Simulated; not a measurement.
# Ge3Yb3Ag3, PBE: a self-consistent calculation at fixed positions

Program: an electronic-structure code (development build), plane waves with its own PAW datasets. The cell matches entry 8103393 of the Crystallography Open Database, at 1.022 times its volume per atom.

## Input

Lengths are in Å, energies in eV and positions fractional. Keys for the starting density, mixing and convergence are left out.

```yaml
crystal:
  lattice:
    - [7.104497, 0.0, 0.0]
    - [-3.552249, 6.152678, 0.0]
    - [0.0, 0.0, 4.169273]
  atoms:
    - { symbol: Ge, position: [0.0, 0.0, 0.0] }
    - { symbol: Yb, position: [0.58159, 0.0, 0.0] }
    - { symbol: Yb, position: [0.41841, 0.41841, 0.0] }
    - { symbol: Yb, position: [0.0, 0.58159, 0.0] }
    - { symbol: Ge, position: [0.3333, 0.6667, 0.5] }
    - { symbol: Ge, position: [0.6667, 0.3333, 0.5] }
    - { symbol: Ag, position: [0.25011, 0.0, 0.5] }
    - { symbol: Ag, position: [0.74989, 0.74989, 0.5] }
    - { symbol: Ag, position: [0.0, 0.25011, 0.5] }
kpoints:
  mp_grid: { grid: [3, 3, 4], shift: [0.0, 0.0, 0.5] }
magnetization:
  spin_polarized: false
scf:
  occupations: { method: fermi_dirac }
  lower_state_search: "off"
hamiltonian:
  pseudopotentials: { kind: paw }
  xc: pbe
basis:
  ecutwfc: 420
```

## Result

- Free energy: -77046.3874 eV per cell, -8560.7097 eV per atom (its zero depends on the PAW datasets)
- Energy extrapolated to zero smearing: -77046.1784 eV per cell
- Valence electrons: 171
- k-points at the start of the run: 8
- Spin: not polarised

Electrons near each atom are the smooth valence density's integral over a sphere (radii in Å: Ge 1.40, Yb 1.40, Ag 1.40). The spheres may overlap, only waves up to 11 Å⁻¹ are summed, and the values aren't ionic charges.

| Atom | Electrons |
|---|---|
| Ge 1 | 12.96 |
| Yb 2 | 22.05 |
| Yb 3 | 22.05 |
| Yb 4 | 22.05 |
| Ge 5 | 13.05 |
| Ge 6 | 13.05 |
| Ag 7 | 18.17 |
| Ag 8 | 18.17 |
| Ag 9 | 18.17 |

Long-wave Fourier components of the smooth valence density, as its integral over the cell times exp(-iG·r), in electrons:

| h k l | d, Å | Re | Im |
|---|---|---|---|
| 0 1 0 | 6.153 | 1.04 | 0.00 |
| 1 0 0 | 6.153 | 1.04 | 0.00 |
| 1 -1 0 | 6.153 | 1.03 | 0.00 |
| 0 0 1 | 4.169 | 0.79 | 0.00 |
| 1 1 0 | 3.552 | -4.18 | 4.83 |
| 1 -2 0 | 3.552 | -4.18 | 4.83 |
| 2 -1 0 | 3.552 | -4.18 | -4.83 |
| 0 1 1 | 3.451 | -6.06 | 0.00 |
| 0 1 -1 | 3.451 | -6.06 | 0.00 |
| 1 0 1 | 3.451 | -6.06 | 0.00 |
| 1 0 -1 | 3.451 | -6.06 | 0.00 |
| 1 -1 1 | 3.451 | -6.05 | 0.00 |
| 1 -1 -1 | 3.451 | -6.05 | 0.00 |
| 0 2 0 | 3.076 | 21.0 | 0.00 |

This state isn't known to be the ground state.
